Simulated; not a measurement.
# Dy6Sb2N6, PBE: a self-consistent calculation at fixed positions

Program: an electronic-structure code (development build), plane waves with its own PAW datasets. The cell is a known structure type with other elements put in, then strained and with its atoms displaced. It was generated, and needn't be a real material.

## Input

Lengths are in Å, energies in eV and positions fractional. Keys for the starting density, mixing and convergence are left out.

```yaml
crystal:
  lattice:
    - [7.63239, -0.010922, -0.127051]
    - [-3.825654, 6.459245, 0.171893]
    - [-0.090631, 0.089262, 5.326653]
  atoms:
    - { symbol: Dy, position: [0.337931, 0.274936, 0.246953] }
    - { symbol: Dy, position: [0.087416, 0.372101, 0.757199] }
    - { symbol: Dy, position: [0.718346, 0.067531, 0.242414] }
    - { symbol: Dy, position: [0.651882, 0.720858, 0.757735] }
    - { symbol: Dy, position: [0.931261, 0.653269, 0.250341] }
    - { symbol: Dy, position: [0.271805, 0.926847, 0.766975] }
    - { symbol: Sb, position: [0.333118, 0.676209, 0.252582] }
    - { symbol: Sb, position: [0.658945, 0.334423, 0.738086] }
    - { symbol: "N", position: [0.108183, 0.39726, 0.257897] }
    - { symbol: "N", position: [0.691417, 0.090288, 0.751469] }
    - { symbol: "N", position: [0.61086, 0.691671, 0.237741] }
    - { symbol: "N", position: [0.902649, 0.601431, 0.743348] }
    - { symbol: "N", position: [0.300623, 0.901526, 0.257777] }
    - { symbol: "N", position: [0.407701, 0.294495, 0.753321] }
kpoints:
  mp_grid: { grid: [3, 3, 4], shift: [0.5, 0.0, 0.5] }
magnetization:
  spin_polarized: false
scf:
  occupations: { method: fermi_dirac }
  lower_state_search: "off"
hamiltonian:
  pseudopotentials: { kind: paw }
  xc: pbe
basis:
  ecutwfc: 420
```

## Result

- Free energy: -78889.3730 eV per cell, -5634.9552 eV per atom (its zero depends on the PAW datasets)
- Energy extrapolated to zero smearing: -78887.1443 eV per cell
- Valence electrons: 180
- k-points at the start of the run: 18
- Spin: not polarised

Electrons near each atom are the smooth valence density's integral over a sphere (radii in Å: Dy 1.40, Sb 1.40, N 1.02). The spheres may overlap, only waves up to 11 Å⁻¹ are summed, and the values aren't ionic charges.

| Atom | Electrons |
|---|---|
| Dy 1 | 17.91 |
| Dy 2 | 17.87 |
| Dy 3 | 17.89 |
| Dy 4 | 17.90 |
| Dy 5 | 17.91 |
| Dy 6 | 17.93 |
| Sb 7 | 14.04 |
| Sb 8 | 14.19 |
| N 9 | 4.88 |
| N 10 | 4.80 |
| N 11 | 4.76 |
| N 12 | 4.87 |
| N 13 | 4.95 |
| N 14 | 5.01 |

Long-wave Fourier components of the smooth valence density, as its integral over the cell times exp(-iG·r), in electrons:

| h k l | d, Å | Re | Im |
|---|---|---|---|
| 1 -1 0 | 6.573 | -10.5 | -1.23 |
| 1 0 0 | 6.561 | -11.1 | -2.88 |
| 0 1 0 | 6.451 | -11.5 | 2.77 |
| 0 0 1 | 5.322 | 3.20 | -0.15 |
| 1 -1 -1 | 4.232 | -8.89 | 1.17 |
| 0 1 1 | 4.175 | 9.18 | -1.71 |
| 1 0 -1 | 4.157 | 7.18 | 0.44 |
| 1 0 1 | 4.109 | -7.93 | -2.54 |
| 1 -1 1 | 4.046 | 9.67 | 0.77 |
| 0 1 -1 | 4.040 | -4.94 | 3.70 |
| 2 -1 0 | 3.815 | -23.6 | 0.26 |
| 1 -2 0 | 3.750 | -24.5 | 0.20 |
| 1 1 0 | 3.743 | -27.8 | 3.31 |
| 2 -2 0 | 3.286 | -26.9 | -1.79 |

This state isn't known to be the ground state.
